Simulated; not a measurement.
# CoC2, a composed functional: a self-consistent calculation at fixed positions

Program: an electronic-structure code (development build), plane waves with its own PAW datasets. The cell is a known structure type with other elements put in, at an estimated volume. It was generated, and needn't be a real material.

## Input

Lengths are in Å, energies in eV and positions fractional. Keys for the starting density, mixing and convergence are left out.

```yaml
crystal:
  lattice:
    - [0.0, 2.23603, 2.23603]
    - [2.23603, 0.0, 2.23603]
    - [2.23603, 2.23603, 0.0]
  atoms:
    - { symbol: Co, position: [0.0, 0.0, 0.0] }
    - { symbol: C, position: [0.25, 0.25, 0.25] }
    - { symbol: C, position: [0.75, 0.75, 0.75] }
kpoints:
  mp_grid: { grid: [4, 4, 4], shift: [0, 0, 0] }
magnetization:
  spin_polarized: false
scf:
  occupations: { method: fermi_dirac, width: 0.0965 }
hamiltonian:
  pseudopotentials: { kind: paw }
  xc: { preset: r2scan0, exx: 0.147 }
basis:
  ecutwfc: 500
```

## Result

The hybrid ran on the mesh above. Its free energy and density were then corrected to a 7×7×7 mesh, by adding the change that an r2SCAN run showed between the two meshes.

- Free energy: -5626.7438 eV per cell, -1875.5813 eV per atom (its zero depends on the PAW datasets)
- Valence electrons: 25
- k-points at the start of the run: 8
- Spin: not polarised

Electrons near each atom are the smooth valence density's integral over a sphere (radii in Å: Co 1.39, C 1.06). The spheres may overlap, only waves up to 11 Å⁻¹ are summed, and the values aren't ionic charges.

| Atom | Electrons |
|---|---|
| Co 1 | 18.89 |
| C 2 | 3.78 |
| C 3 | 3.78 |

Long-wave Fourier components of the smooth valence density, as its integral over the cell times exp(-iG·r), in electrons:

| h k l | d, Å | Re | Im |
|---|---|---|---|
| 0 0 1 | 2.582 | 11.6 | 0.00 |
| 0 1 0 | 2.582 | 11.6 | 0.00 |
| 1 0 0 | 2.582 | 11.6 | 0.00 |
| 1 1 1 | 2.582 | 11.6 | 0.00 |
| 0 1 1 | 2.236 | 7.58 | 0.00 |
| 1 0 1 | 2.236 | 7.58 | 0.00 |
| 1 1 0 | 2.236 | 7.58 | 0.00 |
| 1 2 1 | 1.581 | 8.55 | 0.00 |
| 2 1 1 | 1.581 | 8.55 | 0.00 |
| 0 1 -1 | 1.581 | 8.55 | 0.00 |
| 1 0 -1 | 1.581 | 8.55 | 0.00 |
| 1 1 2 | 1.581 | 8.55 | 0.00 |
| 1 -1 0 | 1.581 | 8.55 | 0.00 |
| 0 1 2 | 1.348 | 6.04 | 0.00 |

This state isn't known to be the ground state.
